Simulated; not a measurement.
# K2Ag2Ho2S6, r2SCAN: a self-consistent calculation at fixed positions

Program: an electronic-structure code (development build), plane waves with its own PAW datasets. The cell is a known structure type with other elements put in, then strained and with its atoms displaced. It was generated, and needn't be a real material.

## Input

Lengths are in Å, energies in eV and positions fractional. Keys for the starting density, mixing and convergence are left out.

```yaml
crystal:
  lattice:
    - [4.128211, -0.095525, 0.058936]
    - [2.228775, -6.998816, 0.014701]
    - [-0.151382, -0.022003, -10.066197]
  atoms:
    - { symbol: K, position: [0.727191, 0.523025, 0.749867] }
    - { symbol: K, position: [0.214873, 0.469575, 0.238326] }
    - { symbol: Ag, position: [0.48379, 0.094622, 0.753764] }
    - { symbol: Ag, position: [0.560387, 0.914664, 0.26172] }
    - { symbol: Ho, position: [0.012733, 0.999378, 0.012362] }
    - { symbol: Ho, position: [0.987869, 0.996411, 0.498915] }
    - { symbol: S, position: [0.115045, 0.842474, 0.761485] }
    - { symbol: S, position: [0.927945, 0.125471, 0.249639] }
    - { symbol: S, position: [0.352451, 0.241761, 0.95411] }
    - { symbol: S, position: [0.625396, 0.747803, 0.4669] }
    - { symbol: S, position: [0.666129, 0.735521, 0.024875] }
    - { symbol: S, position: [0.405863, 0.239725, 0.549904] }
kpoints:
  mp_grid: { grid: [5, 3, 2], shift: [0.5, 0.5, 0.5] }
magnetization:
  spin_polarized: false
scf:
  occupations: { method: fermi_dirac }
  lower_state_search: standard
hamiltonian:
  pseudopotentials: { kind: paw }
  xc: r2scan
total_charge: -1
basis:
  ecutwfc: 500
```

## Result

- Free energy: -46391.1826 eV per cell, -3865.9319 eV per atom (its zero depends on the PAW datasets)
- Energy extrapolated to zero smearing: -46390.8703 eV per cell
- Valence electrons: 135
- k-points at the start of the run: 15
- Spin: not polarised

Electrons near each atom are the smooth valence density's integral over a sphere (radii in Å: K 1.40, Ag 1.40, Ho 1.40, S 1.32). The spheres may overlap, only waves up to 11 Å⁻¹ are summed, and the values aren't ionic charges.

| Atom | Electrons |
|---|---|
| K 1 | 7.87 |
| K 2 | 7.84 |
| Ag 3 | 18.35 |
| Ag 4 | 18.25 |
| Ho 5 | 18.97 |
| Ho 6 | 18.97 |
| S 7 | 5.36 |
| S 8 | 5.52 |
| S 9 | 5.48 |
| S 10 | 5.42 |
| S 11 | 5.32 |
| S 12 | 5.49 |

Long-wave Fourier components of the smooth valence density, as its integral over the cell times exp(-iG·r), in electrons:

| h k l | d, Å | Re | Im |
|---|---|---|---|
| 0 0 1 | 10.063 | 0.17 | -0.29 |
| 0 1 0 | 6.945 | 58.4 | 0.00 |
| 0 1 1 | 5.730 | 11.0 | -3.64 |
| 0 1 -1 | 5.702 | -14.1 | 1.62 |
| 0 0 2 | 5.032 | -4.37 | 0.54 |
| 0 1 2 | 4.085 | 12.0 | 3.38 |
| 0 1 -2 | 4.064 | 15.9 | 0.40 |
| 1 1 0 | 4.005 | -2.82 | 4.52 |
| 1 0 0 | 3.903 | -0.38 | 4.01 |
| 1 1 -1 | 3.756 | 1.83 | -4.38 |
| 1 1 1 | 3.687 | -2.62 | -0.10 |
| 1 0 -1 | 3.676 | 0.91 | 1.94 |
| 1 0 1 | 3.604 | 3.72 | -9.19 |
| 0 2 0 | 3.473 | 37.5 | -1.17 |

This state isn't known to be the ground state.
